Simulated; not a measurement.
# GaHf, r2SCAN: a self-consistent calculation at fixed positions

Program: an electronic-structure code (development build), plane waves with its own PAW datasets. The cell is a known structure type with other elements put in, at an estimated volume. It was generated, and needn't be a real material.

## Input

Lengths are in Å, energies in eV and positions fractional. Keys for the starting density, mixing and convergence are left out.

```yaml
crystal:
  lattice:
    - [0.0, 2.620126, 2.620126]
    - [2.620126, 0.0, 2.620126]
    - [2.620126, 2.620126, 0.0]
  atoms:
    - { symbol: Ga, position: [0.0, 0.0, 0.0] }
    - { symbol: Hf, position: [0.5, 0.5, 0.5] }
kpoints:
  mp_grid: { grid: [6, 6, 6], shift: [0.0, 0.0, 0.0] }
magnetization:
  spin_polarized: false
scf:
  occupations: { method: fermi_dirac, width: 0.036 }
  lower_state_search: "off"
hamiltonian:
  pseudopotentials: { kind: paw }
  xc: r2scan
basis:
  ecutwfc: 500
```

## Result

- Free energy: -19523.5913 eV per cell, -9761.7956 eV per atom (its zero depends on the PAW datasets)
- Energy extrapolated to zero smearing: -19523.5893 eV per cell
- Valence electrons: 39
- k-points at the start of the run: 16
- Spin: not polarised

Electrons near each atom are the smooth valence density's integral over a sphere (radii in Å: Ga 1.40, Hf 1.40). The spheres may overlap, only waves up to 11 Å⁻¹ are summed, and the values aren't ionic charges.

| Atom | Electrons |
|---|---|
| Ga 1 | 12.78 |
| Hf 2 | 24.13 |

Long-wave Fourier components of the smooth valence density, as its integral over the cell times exp(-iG·r), in electrons:

| h k l | d, Å | Re | Im |
|---|---|---|---|
| 0 0 1 | 3.026 | -8.29 | 0.00 |
| 0 1 0 | 3.026 | -8.29 | 0.00 |
| 1 0 0 | 3.026 | -8.29 | 0.00 |
| 1 1 1 | 3.026 | -8.29 | 0.00 |
| 0 1 1 | 2.620 | 24.1 | 0.00 |
| 1 0 1 | 2.620 | 24.1 | 0.00 |
| 1 1 0 | 2.620 | 24.1 | 0.00 |
| 1 2 1 | 1.853 | 17.5 | 0.00 |
| 2 1 1 | 1.853 | 17.5 | 0.00 |
| 0 1 -1 | 1.853 | 17.5 | 0.00 |
| 1 0 -1 | 1.853 | 17.5 | 0.00 |
| 1 1 2 | 1.853 | 17.5 | 0.00 |
| 1 -1 0 | 1.853 | 17.5 | 0.00 |
| 1 1 -1 | 1.580 | -3.09 | 0.00 |

This state isn't known to be the ground state.
